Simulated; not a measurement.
# In2ZnTe4, PBE: a self-consistent calculation at fixed positions

Program: an electronic-structure code (development build), plane waves with its own PAW datasets. The cell is strained, with displaced atoms. It was generated, and needn't be a real material.

## Input

Lengths are in Å, energies in eV and positions fractional. Keys for the starting density, mixing and convergence are left out.

```yaml
crystal:
  lattice:
    - [-0.002123, 6.220424, 0.000617]
    - [6.218904, -0.002123, -0.001109]
    - [3.109499, 3.108534, -6.218651]
  atoms:
    - { symbol: In, position: [0.511713, 0.509141, 0.998325] }
    - { symbol: In, position: [0.742579, 0.244701, 0.508125] }
    - { symbol: Zn, position: [0.023803, 0.033677, 0.977279] }
    - { symbol: Te, position: [0.386906, 0.383288, 0.733621] }
    - { symbol: Te, position: [0.598633, 0.102518, 0.270565] }
    - { symbol: Te, position: [0.872113, 0.845617, 0.751932] }
    - { symbol: Te, position: [0.116601, 0.635002, 0.241948] }
kpoints:
  mp_grid: { grid: [3, 3, 3], shift: [0.0, 0.0, 0.5] }
magnetization:
  spin_polarized: false
scf:
  occupations: { method: fermi_dirac }
  lower_state_search: "off"
hamiltonian:
  pseudopotentials: { kind: paw }
  xc: pbe
basis:
  ecutwfc: 420
```

## Result

- Free energy: -42436.1844 eV per cell, -6062.3121 eV per atom (its zero depends on the PAW datasets)
- Energy extrapolated to zero smearing: -42436.1843 eV per cell
- Valence electrons: 102
- k-points at the start of the run: 14
- Spin: not polarised

Electrons near each atom are the smooth valence density's integral over a sphere (radii in Å: In 1.40, Zn 1.40, Te 1.40). The spheres may overlap, only waves up to 11 Å⁻¹ are summed, and the values aren't ionic charges.

| Atom | Electrons |
|---|---|
| In 1 | 11.63 |
| In 2 | 11.60 |
| Zn 3 | 11.11 |
| Te 4 | 14.23 |
| Te 5 | 14.14 |
| Te 6 | 14.22 |
| Te 7 | 14.16 |

Long-wave Fourier components of the smooth valence density, as its integral over the cell times exp(-iG·r), in electrons:

| h k l | d, Å | Re | Im |
|---|---|---|---|
| 0 0 1 | 6.218 | 8.35 | 2.22 |
| 1 0 0 | 5.564 | -2.53 | 9.59 |
| 0 1 1 | 5.563 | -0.77 | 8.95 |
| 1 0 1 | 5.563 | 0.69 | -10.4 |
| 0 1 0 | 5.561 | -0.55 | -8.14 |
| 1 -1 0 | 4.399 | 9.65 | -3.67 |
| 1 1 1 | 4.396 | 9.48 | -2.99 |
| 1 -1 -1 | 3.592 | 25.8 | -43.4 |
| 1 -1 1 | 3.591 | 26.7 | 44.4 |
| 1 1 2 | 3.590 | 30.7 | -44.8 |
| 1 1 0 | 3.590 | 21.8 | 38.9 |
| 1 0 -1 | 3.450 | 5.21 | -10.5 |
| 0 1 2 | 3.450 | 1.27 | -6.20 |
| 1 0 2 | 3.449 | -1.80 | 8.98 |

This state isn't known to be the ground state.
